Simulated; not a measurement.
# Lu2Co2O6, PBE +U: a self-consistent calculation at fixed positions

Program: an electronic-structure code (development build), plane waves with its own PAW datasets. The cell is a known structure type with other elements put in, then strained and with its atoms displaced. It was generated, and needn't be a real material.

## Input

Lengths are in Å, energies in eV and positions fractional. Keys for the starting density, mixing and convergence are left out.

```yaml
crystal:
  lattice:
    - [2.622179, 4.662196, -0.037826]
    - [-2.674771, 4.69256, -0.025372]
    - [0.006398, -3.150865, 4.889948]
  atoms:
    - { symbol: Lu, position: [0.223347, 0.209345, 0.627135] }
    - { symbol: Lu, position: [0.72354, 0.707409, 0.129311] }
    - { symbol: Co, position: [0.977697, 0.006687, 0.993142] }
    - { symbol: Co, position: [0.505162, 0.505375, 0.503957] }
    - { symbol: O, position: [0.097455, 0.396032, 0.290438] }
    - { symbol: O, position: [0.809668, 0.120142, 0.320023] }
    - { symbol: O, position: [0.426274, 0.787327, 0.322635] }
    - { symbol: O, position: [0.283112, 0.912756, 0.813528] }
    - { symbol: O, position: [0.894236, 0.632847, 0.813666] }
    - { symbol: O, position: [0.624662, 0.295289, 0.8178] }
kpoints:
  mp_grid: { grid: [4, 4, 4], shift: [0.0, 0.5, 0.0] }
magnetization:
  spin_polarized: true
scf:
  occupations: { method: fermi_dirac, width: 0.0133 }
hamiltonian:
  pseudopotentials: { kind: paw }
  xc: pbe
  hubbard:
    projectors: all-electron-ortho-atomic
    sites: [{ species: Co, l: d, u_eff: 5.17 }]
basis:
  ecutwfc: 420
```

## Result

- Free energy: -43122.7855 eV per cell, -4312.2786 eV per atom (its zero depends on the PAW datasets)
- Energy extrapolated to zero smearing: -43122.7844 eV per cell
- Valence electrons: 120
- k-points at the start of the run: 32
- Spin: collinear
- Total spin moment of the cell: about 4.0 μB

Electrons near each atom are the smooth valence density's integral over a sphere (radii in Å: Lu 1.40, Co 1.39, O 0.95). The spheres may overlap, only waves up to 11 Å⁻¹ are summed, and the values aren't ionic charges. The spin moments are the program's own, from other spheres that don't overlap.

| Atom | Electrons | Spin moment, μB |
|---|---|---|
| Lu 1 | 23.29 | -0.03 |
| Lu 2 | 23.43 | -0.04 |
| Co 3 | 16.59 | 2.20 |
| Co 4 | 16.31 | 2.40 |
| O 5 | 5.71 | -0.15 |
| O 6 | 5.69 | -0.15 |
| O 7 | 5.67 | -0.18 |
| O 8 | 5.65 | -0.19 |
| O 9 | 5.69 | -0.15 |
| O 10 | 5.73 | -0.11 |

Long-wave Fourier components of the smooth valence density, as its integral over the cell times exp(-iG·r), in electrons:

| h k l | d, Å | Re | Im |
|---|---|---|---|
| 0 0 1 | 4.869 | 0.18 | 0.68 |
| 1 1 -1 | 4.472 | 1.15 | 1.28 |
| 0 1 0 | 4.412 | 0.11 | -0.28 |
| 1 0 0 | 4.363 | 0.74 | 3.83 |
| 0 1 -1 | 3.916 | -4.87 | 19.1 |
| 1 1 0 | 3.914 | -6.27 | -20.4 |
| 1 0 -1 | 3.903 | -2.82 | 26.0 |
| 1 1 -2 | 2.897 | 36.8 | -30.2 |
| 0 1 1 | 2.864 | 37.6 | 27.7 |
| 1 0 1 | 2.842 | 41.8 | 26.9 |
| 1 2 -1 | 2.700 | 42.9 | -2.79 |
| 2 1 -1 | 2.674 | 42.1 | -3.46 |
| 1 -1 0 | 2.648 | 44.2 | -0.71 |
| 1 0 -2 | 2.476 | 0.13 | 0.44 |

This state isn't known to be the ground state.
